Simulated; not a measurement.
# H6Sr2Ru, a composed functional: a self-consistent calculation at fixed positions

Program: an electronic-structure code (development build), plane waves with its own PAW datasets. The cell is a crystal's, with a point defect. It was generated, and needn't be a real material.

## Input

Lengths are in Å, energies in eV and positions fractional. Keys for the starting density, mixing and convergence are left out.

```yaml
crystal:
  lattice:
    - [0.016297, 3.750868, 3.744534]
    - [3.951971, -0.010172, 3.771003]
    - [3.938041, 3.763408, 0.003757]
  atoms:
    - { symbol: H, position: [0.990061, 0.008768, 0.99911] }
    - { symbol: Sr, position: [0.244164, 0.24744, 0.250289] }
    - { symbol: Sr, position: [0.751277, 0.748272, 0.747113] }
    - { symbol: H, position: [0.782155, 0.219226, 0.227187] }
    - { symbol: H, position: [0.223738, 0.778528, 0.212017] }
    - { symbol: H, position: [0.227586, 0.769043, 0.774874] }
    - { symbol: H, position: [0.781768, 0.220818, 0.771722] }
    - { symbol: Ru, position: [0.227706, 0.220825, 0.774336] }
    - { symbol: H, position: [0.782671, 0.776394, 0.213025] }
kpoints:
  mp_grid: { grid: [3, 2, 2], shift: [0, 0, 0] }
magnetization:
  spin_polarized: false
scf:
  occupations: { method: fermi_dirac, width: 0.0123 }
hamiltonian:
  pseudopotentials: { kind: paw }
  xc:
    exchange: pbe
    correlation: pbe
    exx: { coeff: 0.122, omega: 0.216 }
total_charge: 2
basis:
  ecutwfc: 420
```

## Result

The hybrid ran on the mesh above. Its free energy and density were then corrected to a 4×4×4 mesh, by adding the change that a PBE run showed between the two meshes.

- Free energy: -13074.5942 eV per cell, -1452.7327 eV per atom (its zero depends on the PAW datasets)
- Valence electrons: 40
- k-points at the start of the run: 8
- Spin: not polarised

Electrons near each atom are the smooth valence density's integral over a sphere (radii in Å: H 0.66, Sr 1.40, Ru 1.40). The spheres may overlap, only waves up to 11 Å⁻¹ are summed, and the values aren't ionic charges.

| Atom | Electrons |
|---|---|
| H 1 | 0.54 |
| Sr 2 | 8.03 |
| Sr 3 | 8.04 |
| H 4 | 0.50 |
| H 5 | 0.48 |
| H 6 | 0.50 |
| H 7 | 0.49 |
| Ru 8 | 14.85 |
| H 9 | 0.53 |

Long-wave Fourier components of the smooth valence density, as its integral over the cell times exp(-iG·r), in electrons:

| h k l | d, Å | Re | Im |
|---|---|---|---|
| 0 1 0 | 4.426 | 3.78 | -11.4 |
| 1 1 1 | 4.409 | 3.34 | -11.3 |
| 0 0 1 | 4.404 | 3.31 | 11.4 |
| 1 0 0 | 4.385 | 3.57 | -11.4 |
| 0 1 1 | 3.937 | 1.28 | 0.15 |
| 1 0 1 | 3.762 | 1.49 | -0.43 |
| 1 1 0 | 3.756 | -19.6 | -3.94 |
| 1 2 1 | 2.728 | -0.03 | -2.64 |
| 1 1 2 | 2.721 | 15.8 | 0.50 |
| 1 -1 0 | 2.719 | 15.9 | -0.22 |
| 1 0 -1 | 2.707 | -0.19 | -2.40 |
| 0 1 -1 | 2.666 | 0.02 | -2.60 |
| 2 1 1 | 2.650 | -0.12 | -2.15 |
| 0 2 1 | 2.360 | 1.82 | -6.71 |

This state isn't known to be the ground state.
